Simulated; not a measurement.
# Cd2Yb4Se7, r2SCAN +U: a self-consistent calculation at fixed positions

Program: an electronic-structure code (development build), plane waves with its own PAW datasets. The cell is a crystal's, with a point defect. It was generated, and needn't be a real material.

## Input

Lengths are in Å, energies in eV and positions fractional. Keys for the starting density, mixing and convergence are left out.

```yaml
crystal:
  lattice:
    - [0.004583, 5.58877, 5.527313]
    - [5.595511, -0.040324, 5.57222]
    - [5.58619, 5.624356, -0.031002]
  atoms:
    - { symbol: Cd, position: [0.999647, 0.002133, 0.014341] }
    - { symbol: Cd, position: [0.234832, 0.248191, 0.259966] }
    - { symbol: Yb, position: [0.631587, 0.629654, 0.600593] }
    - { symbol: Yb, position: [0.10686, 0.633131, 0.616146] }
    - { symbol: Yb, position: [0.634632, 0.625011, 0.128269] }
    - { symbol: Yb, position: [0.627673, 0.11868, 0.655922] }
    - { symbol: Se, position: [0.375603, 0.396348, 0.363075] }
    - { symbol: Se, position: [0.394095, 0.86345, 0.880307] }
    - { symbol: Se, position: [0.371419, 0.375339, 0.85917] }
    - { symbol: Se, position: [0.863168, 0.377146, 0.879068] }
    - { symbol: Se, position: [0.843065, 0.391676, 0.381691] }
    - { symbol: Se, position: [0.373618, 0.865892, 0.373167] }
    - { symbol: Se, position: [0.875665, 0.86475, 0.394893] }
kpoints:
  mp_grid: { grid: [3, 3, 3], shift: [0.0, 0.0, 0.0] }
magnetization:
  spin_polarized: false
scf:
  occupations: { method: fermi_dirac }
hamiltonian:
  pseudopotentials: { kind: paw }
  xc: r2scan
  hubbard:
    projectors: all-electron-ortho-atomic
    sites: [{ species: Yb, l: f, u_eff: 7.06 }]
basis:
  ecutwfc: 500
```

## Result

- Free energy: -110119.5686 eV per cell, -8470.7360 eV per atom (its zero depends on the PAW datasets)
- Energy extrapolated to zero smearing: -110119.4544 eV per cell
- Valence electrons: 248
- k-points at the start of the run: 14
- Spin: not polarised

Electrons near each atom are the smooth valence density's integral over a sphere (radii in Å: Cd 1.40, Yb 1.40, Se 1.40). The spheres may overlap, only waves up to 11 Å⁻¹ are summed, and the values aren't ionic charges.

| Atom | Electrons |
|---|---|
| Cd 1 | 18.82 |
| Cd 2 | 18.88 |
| Yb 3 | 22.28 |
| Yb 4 | 22.27 |
| Yb 5 | 22.31 |
| Yb 6 | 22.23 |
| Se 7 | 15.16 |
| Se 8 | 15.17 |
| Se 9 | 15.19 |
| Se 10 | 15.18 |
| Se 11 | 15.34 |
| Se 12 | 15.24 |
| Se 13 | 15.29 |

Eigenvalues of the Hubbard occupation matrices (for one spin):

- Yb 3 4f: 0.96 0.96 0.97 1.00 1.00 1.00 1.00
- Yb 4 4f: 0.96 0.98 0.99 1.00 1.00 1.00 1.00
- Yb 5 4f: 0.96 0.98 0.99 1.00 1.00 1.00 1.00
- Yb 6 4f: 0.97 0.98 0.99 1.00 1.00 1.00 1.00

Long-wave Fourier components of the smooth valence density, as its integral over the cell times exp(-iG·r), in electrons:

| h k l | d, Å | Re | Im |
|---|---|---|---|
| 0 1 0 | 6.495 | -25.7 | 8.35 |
| 0 0 1 | 6.481 | -25.6 | 0.71 |
| 1 1 1 | 6.433 | -10.2 | -25.7 |
| 1 0 0 | 6.426 | -21.9 | 9.31 |
| 1 0 1 | 5.626 | -5.96 | -15.8 |
| 0 1 1 | 5.588 | 9.64 | -15.5 |
| 1 1 0 | 5.565 | -1.14 | -16.5 |
| 0 1 -1 | 3.984 | 18.1 | -11.9 |
| 1 -1 0 | 3.967 | 19.0 | -2.68 |
| 1 1 2 | 3.963 | 43.2 | -9.73 |
| 1 2 1 | 3.948 | 44.2 | 1.58 |
| 1 0 -1 | 3.938 | 17.6 | 0.91 |
| 2 1 1 | 3.930 | 44.0 | -7.04 |
| 1 -1 1 | 3.402 | 23.7 | -47.1 |

This state isn't known to be the ground state.
